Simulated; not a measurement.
# TmS2, PBE: a self-consistent calculation at fixed positions

Program: an electronic-structure code (development build), plane waves with its own PAW datasets. The cell is a crystal's, with a point defect. It was generated, and needn't be a real material.

## Input

Lengths are in Å, energies in eV and positions fractional. Keys for the starting density, mixing and convergence are left out.

```yaml
crystal:
  lattice:
    - [-2.689535, -0.012763, 2.662125]
    - [2.665087, 0.019144, 2.637677]
    - [0.031907, 5.31918, 0.006382]
  atoms:
    - { symbol: Tm, position: [0.975091, 0.967332, 0.508564] }
    - { symbol: S, position: [0.007769, 0.01328, 0.003238] }
    - { symbol: S, position: [0.469336, 0.498345, 0.491727] }
kpoints:
  mp_grid: { grid: [5, 5, 4], shift: [0.0, 0.5, 0.5] }
magnetization:
  spin_polarized: false
scf:
  occupations: { method: cold, width: 0.2434 }
  lower_state_search: "off"
hamiltonian:
  pseudopotentials: { kind: paw }
  xc: pbe
basis:
  ecutwfc: 420
```

## Result

- Free energy: -14718.0589 eV per cell, -4906.0196 eV per atom (its zero depends on the PAW datasets)
- Energy extrapolated to zero smearing: -14718.0981 eV per cell
- Valence electrons: 35
- k-points at the start of the run: 50
- Spin: not polarised

Electrons near each atom are the smooth valence density's integral over a sphere (radii in Å: Tm 1.40, S 1.32). The spheres may overlap, only waves up to 11 Å⁻¹ are summed, and the values aren't ionic charges.

| Atom | Electrons |
|---|---|
| Tm 1 | 20.96 |
| S 2 | 5.07 |
| S 3 | 5.38 |

Long-wave Fourier components of the smooth valence density, as its integral over the cell times exp(-iG·r), in electrons:

| h k l | d, Å | Re | Im |
|---|---|---|---|
| 0 0 1 | 5.319 | -19.7 | 0.73 |
| 1 0 0 | 3.784 | 17.4 | 1.87 |
| 0 1 0 | 3.749 | 17.1 | 3.27 |
| 1 0 -1 | 3.093 | -10.2 | -3.01 |
| 0 1 1 | 3.079 | -10.3 | -2.53 |
| 1 0 1 | 3.074 | -10.5 | -1.14 |
| 0 1 -1 | 3.050 | -9.99 | -4.36 |
| 1 -1 0 | 2.677 | 18.8 | -0.24 |
| 0 0 2 | 2.659 | 18.6 | -1.42 |
| 1 1 0 | 2.650 | 17.7 | 5.28 |
| 1 -1 -1 | 2.403 | -13.6 | -0.22 |
| 1 -1 1 | 2.380 | -13.4 | 1.04 |
| 1 1 1 | 2.374 | -12.8 | -4.66 |
| 1 1 -1 | 2.369 | -12.3 | -5.82 |

This state isn't known to be the ground state.
